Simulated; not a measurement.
# S8Tl4Au2P2, PBEsol: a self-consistent calculation at fixed positions

Program: an electronic-structure code (development build), plane waves with its own PAW datasets. The cell is a known structure type with other elements put in, at an estimated volume, with no exact symmetry. It was generated, and needn't be a real material.

## Input

Lengths are in Å, energies in eV and positions fractional. Keys for the starting density, mixing and convergence are left out.

```yaml
crystal:
  lattice:
    - [6.19515873, 0.0860711, 0.10330789]
    - [0.08887014, 6.28705067, -0.09777121]
    - [-0.44380414, -0.14267658, 8.88045405]
  atoms:
    - { symbol: S, position: [0.878984, 0.502712, 0.258667] }
    - { symbol: S, position: [0.118004, 0.972656, 0.768793] }
    - { symbol: S, position: [0.108663, 0.504422, 0.753885] }
    - { symbol: S, position: [0.87984, 0.013262, 0.209389] }
    - { symbol: Tl, position: [0.444243, 0.241601, 0.149972] }
    - { symbol: Tl, position: [0.575378, 0.756125, 0.84817] }
    - { symbol: S, position: [0.299938, 0.249129, 0.509149] }
    - { symbol: S, position: [0.670995, 0.736998, 0.478067] }
    - { symbol: Au, position: [0.019035, 0.502971, 0.003584] }
    - { symbol: Au, position: [0.017956, 0.999705, 0.987532] }
    - { symbol: P, position: [0.296657, 0.213561, 0.708166] }
    - { symbol: P, position: [0.69374, 0.778589, 0.276556] }
    - { symbol: Tl, position: [0.784646, 0.259948, 0.543375] }
    - { symbol: Tl, position: [0.206876, 0.734197, 0.437887] }
    - { symbol: S, position: [0.526705, 0.274451, 0.845578] }
    - { symbol: S, position: [0.457047, 0.750735, 0.155419] }
kpoints:
  mp_grid: { grid: [3, 3, 2], shift: [0.5, 0.0, 0.0] }
magnetization:
  spin_polarized: false
scf:
  occupations: { method: fermi_dirac }
  lower_state_search: "off"
hamiltonian:
  pseudopotentials: { kind: paw }
  xc: pbesol
basis:
  ecutwfc: 420
```

## Result

- Free energy: -79756.8533 eV per cell, -4984.8033 eV per atom (its zero depends on the PAW datasets)
- Energy extrapolated to zero smearing: -79756.8508 eV per cell
- Valence electrons: 148
- k-points at the start of the run: 10
- Spin: not polarised

Electrons near each atom are the smooth valence density's integral over a sphere (radii in Å: S 1.32, Tl 1.40, Au 1.40, P 1.39). The spheres may overlap, only waves up to 11 Å⁻¹ are summed, and the values aren't ionic charges.

| Atom | Electrons |
|---|---|
| S 1 | 5.51 |
| S 2 | 5.94 |
| S 3 | 5.47 |
| S 4 | 5.74 |
| Tl 5 | 11.20 |
| Tl 6 | 11.18 |
| S 7 | 5.75 |
| S 8 | 5.71 |
| Au 9 | 17.88 |
| Au 10 | 18.28 |
| P 11 | 6.35 |
| P 12 | 6.58 |
| Tl 13 | 11.20 |
| Tl 14 | 11.22 |
| S 15 | 5.64 |
| S 16 | 5.77 |

Long-wave Fourier components of the smooth valence density, as the integral over the cell of the density times exp(-iG·r), in electrons:

| h k l | d, Å | Re | Im |
|---|---|---|---|
| 0 0 1 | 8.883 | 22.3 | -0.62 |
| 0 1 0 | 6.283 | -0.49 | 1.05 |
| 1 0 0 | 6.191 | 17.4 | -3.10 |
| 0 1 -1 | 5.207 | -0.46 | -0.39 |
| 1 0 -1 | 5.159 | 11.6 | -4.48 |
| 0 1 1 | 5.055 | 7.17 | 2.30 |
| 1 0 1 | 5.003 | 20.5 | -1.42 |
| 1 1 0 | 4.470 | -0.90 | 0.52 |
| 0 0 2 | 4.442 | 22.4 | 3.11 |
| 1 -1 0 | 4.352 | -1.33 | -1.13 |
| 1 1 -1 | 4.069 | -17.4 | 1.14 |
| 1 1 1 | 3.921 | -2.96 | 2.02 |
| 1 -1 -1 | 3.910 | 16.8 | -3.45 |
| 1 -1 1 | 3.906 | 7.81 | 3.14 |

This state isn't known to be the ground state.
